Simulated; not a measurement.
# Ge8Er4Ir4, r2SCAN: a self-consistent calculation at fixed positions

Program: an electronic-structure code (development build), plane waves with its own PAW datasets. The cell matches entry 1526089 of the Crystallography Open Database, at 1.019 times its volume per atom.

## Input

Lengths are in Å, energies in eV and positions fractional. Keys for the starting density, mixing and convergence are left out.

```yaml
crystal:
  lattice:
    - [0.0, 0.0, 8.910641]
    - [4.232907, 0.0, 0.0]
    - [2.116453, 7.968653, -4.45532]
  atoms:
    - { symbol: Ge, position: [0.588, 0.412, 0.176] }
    - { symbol: Ge, position: [0.412, 0.588, 0.824] }
    - { symbol: Er, position: [0.7171, 0.7829, 0.4342] }
    - { symbol: Er, position: [0.2829, 0.2171, 0.5658] }
    - { symbol: Ge, position: [0.6412, 0.2064, 0.5872] }
    - { symbol: Ge, position: [0.054, 0.7936, 0.4128] }
    - { symbol: Ge, position: [0.3588, 0.7936, 0.4128] }
    - { symbol: Ge, position: [0.946, 0.2064, 0.5872] }
    - { symbol: Ir, position: [0.3905, 0.3566, 0.2868] }
    - { symbol: Ir, position: [0.1037, 0.6434, 0.7132] }
    - { symbol: Ir, position: [0.6095, 0.6434, 0.7132] }
    - { symbol: Ir, position: [0.8963, 0.3566, 0.2868] }
    - { symbol: Ge, position: [0.0707, 0.4293, 0.1414] }
    - { symbol: Ge, position: [0.9293, 0.5707, 0.8586] }
    - { symbol: Er, position: [0.268, 0.0, 0.0] }
    - { symbol: Er, position: [0.732, 0.0, 0.0] }
kpoints:
  mp_grid: { grid: [3, 5, 3], shift: [0.0, 0.0, 0.5] }
magnetization:
  spin_polarized: false
scf:
  occupations: { method: fermi_dirac }
  lower_state_search: standard
hamiltonian:
  pseudopotentials: { kind: paw }
  xc: r2scan
basis:
  ecutwfc: 500
```

## Result

- Free energy: -130616.7495 eV per cell, -8163.5468 eV per atom (its zero depends on the PAW datasets)
- Energy extrapolated to zero smearing: -130615.9791 eV per cell
- Valence electrons: 268
- k-points at the start of the run: 16
- Spin: not polarised

Electrons near each atom are the smooth valence density's integral over a sphere (radii in Å: Ge 1.40, Er 1.40, Ir 1.40). The spheres may overlap, only waves up to 11 Å⁻¹ are summed, and the values aren't ionic charges.

| Atom | Electrons |
|---|---|
| Ge 1 | 13.26 |
| Ge 2 | 13.26 |
| Er 3 | 20.13 |
| Er 4 | 20.13 |
| Ge 5 | 13.31 |
| Ge 6 | 13.31 |
| Ge 7 | 13.31 |
| Ge 8 | 13.31 |
| Ir 9 | 16.31 |
| Ir 10 | 16.31 |
| Ir 11 | 16.31 |
| Ir 12 | 16.31 |
| Ge 13 | 13.21 |
| Ge 14 | 13.21 |
| Er 15 | 19.84 |
| Er 16 | 19.84 |

Long-wave Fourier components of the smooth valence density, as its integral over the cell times exp(-iG·r), in electrons:

| h k l | d, Å | Re | Im |
|---|---|---|---|
| 0 0 1 | 7.969 | -27.5 | 0.00 |
| 1 0 0 | 7.778 | -2.77 | 0.00 |
| 1 0 -1 | 7.778 | -2.77 | 0.00 |
| 1 0 1 | 4.563 | 3.80 | 0.00 |
| 1 0 -2 | 4.563 | 3.80 | 0.00 |
| 2 0 -1 | 4.455 | -21.3 | 0.00 |
| 0 1 0 | 4.091 | -17.6 | 0.00 |
| 0 1 1 | 4.091 | -17.6 | 0.00 |
| 0 0 2 | 3.984 | 14.6 | 0.00 |
| 2 0 0 | 3.889 | -15.7 | 0.00 |
| 2 0 -2 | 3.889 | -15.7 | 0.00 |
| 1 1 0 | 3.823 | -12.8 | 0.00 |
| 1 -1 -1 | 3.823 | -12.8 | 0.00 |
| 1 -1 -2 | 3.447 | 1.26 | 0.00 |

This state isn't known to be the ground state.
